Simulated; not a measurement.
# In3Tm, r2SCAN: a self-consistent calculation at fixed positions

Program: an electronic-structure code (development build), plane waves with its own PAW datasets. The cell is a known structure type with other elements put in, then strained and with its atoms displaced. It was generated, and needn't be a real material.

## Input

Lengths are in Å, energies in eV and positions fractional. Keys for the starting density, mixing and convergence are left out.

```yaml
crystal:
  lattice:
    - [4.694809, -0.121427, -0.1365]
    - [-0.121427, 4.632942, -0.05874]
    - [-0.1365, -0.05874, 4.517877]
  atoms:
    - { symbol: In, position: [0.993974, 0.473659, 0.413921] }
    - { symbol: In, position: [0.506094, 0.01702, 0.50382] }
    - { symbol: In, position: [0.545099, 0.481658, 0.039525] }
    - { symbol: Tm, position: [0.996562, 0.101121, 0.000397] }
kpoints:
  mp_grid: { grid: [4, 4, 4], shift: [0.0, 0.0, 0.5] }
magnetization:
  spin_polarized: false
scf:
  occupations: { method: fermi_dirac }
  lower_state_search: standard
hamiltonian:
  pseudopotentials: { kind: paw }
  xc: r2scan
basis:
  ecutwfc: 500
```

## Result

- Free energy: -29757.4425 eV per cell, -7439.3606 eV per atom (its zero depends on the PAW datasets)
- Energy extrapolated to zero smearing: -29757.2925 eV per cell
- Valence electrons: 62
- k-points at the start of the run: 32
- Spin: not polarised

Electrons near each atom are the smooth valence density's integral over a sphere (radii in Å: In 1.40, Tm 1.40). The spheres may overlap, only waves up to 11 Å⁻¹ are summed, and the values aren't ionic charges.

| Atom | Electrons |
|---|---|
| In 1 | 11.69 |
| In 2 | 11.49 |
| In 3 | 11.61 |
| Tm 4 | 21.06 |

Long-wave Fourier components of the smooth valence density, as its integral over the cell times exp(-iG·r), in electrons:

| h k l | d, Å | Re | Im |
|---|---|---|---|
| 1 0 0 | 4.684 | 9.47 | 4.01 |
| 0 1 0 | 4.627 | 5.45 | -15.3 |
| 0 0 1 | 4.511 | 10.1 | -7.38 |
| 1 -1 0 | 3.383 | 4.34 | 7.60 |
| 1 0 -1 | 3.351 | 9.46 | 4.64 |
| 0 1 -1 | 3.276 | 5.15 | -15.0 |
| 1 1 0 | 3.207 | 5.46 | -11.3 |
| 0 1 1 | 3.186 | 3.22 | -2.48 |
| 1 0 1 | 3.155 | 10.6 | -0.53 |
| 1 -1 -1 | 2.737 | 30.9 | 4.42 |
| 1 1 -1 | 2.692 | 32.1 | -11.0 |
| 1 -1 1 | 2.677 | 30.0 | 7.88 |
| 1 1 1 | 2.542 | 28.3 | -7.49 |
| 2 0 0 | 2.342 | 29.8 | -2.52 |

This state isn't known to be the ground state.
